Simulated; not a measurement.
# O8As2Dy2, r2SCAN: a self-consistent calculation at fixed positions

Program: an electronic-structure code (development build), plane waves with its own PAW datasets. The cell is strained, with displaced atoms. It was generated, and needn't be a real material.

## Input

Lengths are in Å, energies in eV and positions fractional. Keys for the starting density, mixing and convergence are left out.

```yaml
crystal:
  lattice:
    - [-3.587213, 3.680626, 3.407771]
    - [3.582809, -3.463933, 3.160055]
    - [3.596633, 3.473353, -3.164989]
  atoms:
    - { symbol: O, position: [0.503191, 0.323449, 0.177339] }
    - { symbol: O, position: [0.082748, 0.394866, 0.327524] }
    - { symbol: O, position: [0.143884, 0.323946, 0.820341] }
    - { symbol: O, position: [0.075043, 0.765258, 0.689473] }
    - { symbol: O, position: [0.242988, 0.926736, 0.309695] }
    - { symbol: O, position: [0.668461, 0.483392, 0.809104] }
    - { symbol: O, position: [0.599726, 0.931718, 0.690888] }
    - { symbol: O, position: [0.671307, 0.858576, 0.177083] }
    - { symbol: As, position: [0.493329, 0.497308, 0.998476] }
    - { symbol: As, position: [0.257466, 0.761308, 0.506895] }
    - { symbol: Dy, position: [0.995733, 0.997266, 0.00101] }
    - { symbol: Dy, position: [0.753365, 0.244678, 0.490137] }
kpoints:
  mp_grid: { grid: [4, 4, 4], shift: [0.0, 0.0, 0.5] }
magnetization:
  spin_polarized: false
scf:
  occupations: { method: fermi_dirac }
  lower_state_search: standard
hamiltonian:
  pseudopotentials: { kind: paw }
  xc: r2scan
basis:
  ecutwfc: 500
```

## Result

- Free energy: -35512.7596 eV per cell, -2959.3966 eV per atom (its zero depends on the PAW datasets)
- Energy extrapolated to zero smearing: -35512.4946 eV per cell
- Valence electrons: 118
- k-points at the start of the run: 32
- Spin: not polarised

Electrons near each atom are the smooth valence density's integral over a sphere (radii in Å: O 0.95, As 1.40, Dy 1.40). The spheres may overlap, only waves up to 11 Å⁻¹ are summed, and the values aren't ionic charges.

| Atom | Electrons |
|---|---|
| O 1 | 5.84 |
| O 2 | 5.73 |
| O 3 | 5.75 |
| O 4 | 5.73 |
| O 5 | 5.80 |
| O 6 | 5.72 |
| O 7 | 5.77 |
| O 8 | 5.77 |
| As 9 | 16.16 |
| As 10 | 16.00 |
| Dy 11 | 17.68 |
| Dy 12 | 17.66 |

Long-wave Fourier components of the smooth valence density, as its integral over the cell times exp(-iG·r), in electrons:

| h k l | d, Å | Re | Im |
|---|---|---|---|
| 0 0 1 | 5.070 | 0.63 | 0.06 |
| 1 -1 0 | 5.056 | -0.03 | 0.79 |
| 1 0 0 | 4.999 | 1.69 | 1.71 |
| 1 0 -1 | 4.845 | 1.25 | -2.28 |
| 0 1 0 | 4.838 | 4.37 | -3.10 |
| 0 1 -1 | 4.677 | 3.05 | 3.11 |
| 1 -1 -1 | 3.590 | 55.4 | -0.25 |
| 1 -1 1 | 3.571 | 56.1 | -0.01 |
| 1 1 -1 | 3.278 | 0.02 | 2.44 |
| 1 0 1 | 2.946 | -3.96 | 4.24 |
| 2 -1 0 | 2.942 | -4.62 | 3.96 |
| 0 1 1 | 2.917 | -5.90 | -4.31 |
| 2 -1 -1 | 2.915 | -3.92 | -5.85 |
| 1 0 -2 | 2.852 | -2.26 | -4.99 |

This state isn't known to be the ground state.
